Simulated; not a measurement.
# Se8Pr6, PBE: a self-consistent calculation at fixed positions

Program: an electronic-structure code (development build), plane waves with its own PAW datasets. The cell matches entry 1538245 of the Crystallography Open Database, at 0.976 times its volume per atom.

## Input

Lengths are in Å, energies in eV and positions fractional. Keys for the starting density, mixing and convergence are left out.

```yaml
crystal:
  lattice:
    - [-4.427183, 4.427183, 4.427183]
    - [4.427183, -4.427183, 4.427183]
    - [4.427183, 4.427183, -4.427183]
  atoms:
    - { symbol: Se, position: [0.166, 0.166, 0.166] }
    - { symbol: Se, position: [0.834, 0.5, 0.0] }
    - { symbol: Se, position: [0.5, 0.0, 0.334] }
    - { symbol: Se, position: [0.0, 0.834, 0.5] }
    - { symbol: Se, position: [0.334, 0.5, 0.0] }
    - { symbol: Se, position: [0.666, 0.666, 0.666] }
    - { symbol: Se, position: [0.0, 0.334, 0.5] }
    - { symbol: Se, position: [0.5, 0.0, 0.834] }
    - { symbol: Pr, position: [0.25, 0.625, 0.375] }
    - { symbol: Pr, position: [0.375, 0.25, 0.625] }
    - { symbol: Pr, position: [0.75, 0.875, 0.125] }
    - { symbol: Pr, position: [0.125, 0.75, 0.875] }
    - { symbol: Pr, position: [0.625, 0.375, 0.25] }
    - { symbol: Pr, position: [0.875, 0.125, 0.75] }
kpoints:
  mp_grid: { grid: [3, 3, 3], shift: [0.0, 0.0, 0.0] }
magnetization:
  spin_polarized: false
scf:
  occupations: { method: fermi_dirac }
  lower_state_search: "off"
hamiltonian:
  pseudopotentials: { kind: paw }
  xc: pbe
basis:
  ecutwfc: 420
```

## Result

- Free energy: -85383.4409 eV per cell, -6098.8172 eV per atom (its zero depends on the PAW datasets)
- Energy extrapolated to zero smearing: -85382.0144 eV per cell
- Valence electrons: 206
- k-points at the start of the run: 4
- Spin: not polarised

Electrons near each atom are the smooth valence density's integral over a sphere (radii in Å: Se 1.40, Pr 1.40). The spheres may overlap, only waves up to 11 Å⁻¹ are summed, and the values aren't ionic charges.

| Atom | Electrons |
|---|---|
| Se 1 | 15.13 |
| Se 2 | 15.13 |
| Se 3 | 15.13 |
| Se 4 | 15.13 |
| Se 5 | 15.13 |
| Se 6 | 15.13 |
| Se 7 | 15.13 |
| Se 8 | 15.13 |
| Pr 9 | 10.42 |
| Pr 10 | 10.42 |
| Pr 11 | 10.42 |
| Pr 12 | 10.42 |
| Pr 13 | 10.42 |
| Pr 14 | 10.42 |

Long-wave Fourier components of the smooth valence density, as its integral over the cell times exp(-iG·r), in electrons:

| h k l | d, Å | Re | Im |
|---|---|---|---|
| 1 0 1 | 3.615 | -22.2 | -1.28 |
| 1 1 0 | 3.615 | -22.2 | -1.28 |
| 0 1 1 | 3.615 | -22.2 | -1.28 |
| 0 1 -2 | 3.615 | -22.2 | -1.28 |
| 0 2 -1 | 3.615 | 22.2 | -1.28 |
| 1 0 -2 | 3.615 | 22.2 | 1.28 |
| 1 1 -2 | 3.615 | 22.2 | 1.28 |
| 1 -2 0 | 3.615 | -22.2 | -1.28 |
| 1 -2 1 | 3.615 | 22.2 | 1.28 |
| 2 0 -1 | 3.615 | -22.2 | 1.28 |
| 2 -1 0 | 3.615 | 22.2 | -1.28 |
| 2 -1 -1 | 3.615 | 22.2 | -1.28 |
| 0 0 2 | 3.131 | 10.9 | 0.00 |
| 0 2 0 | 3.131 | 10.9 | 0.00 |

This state isn't known to be the ground state.
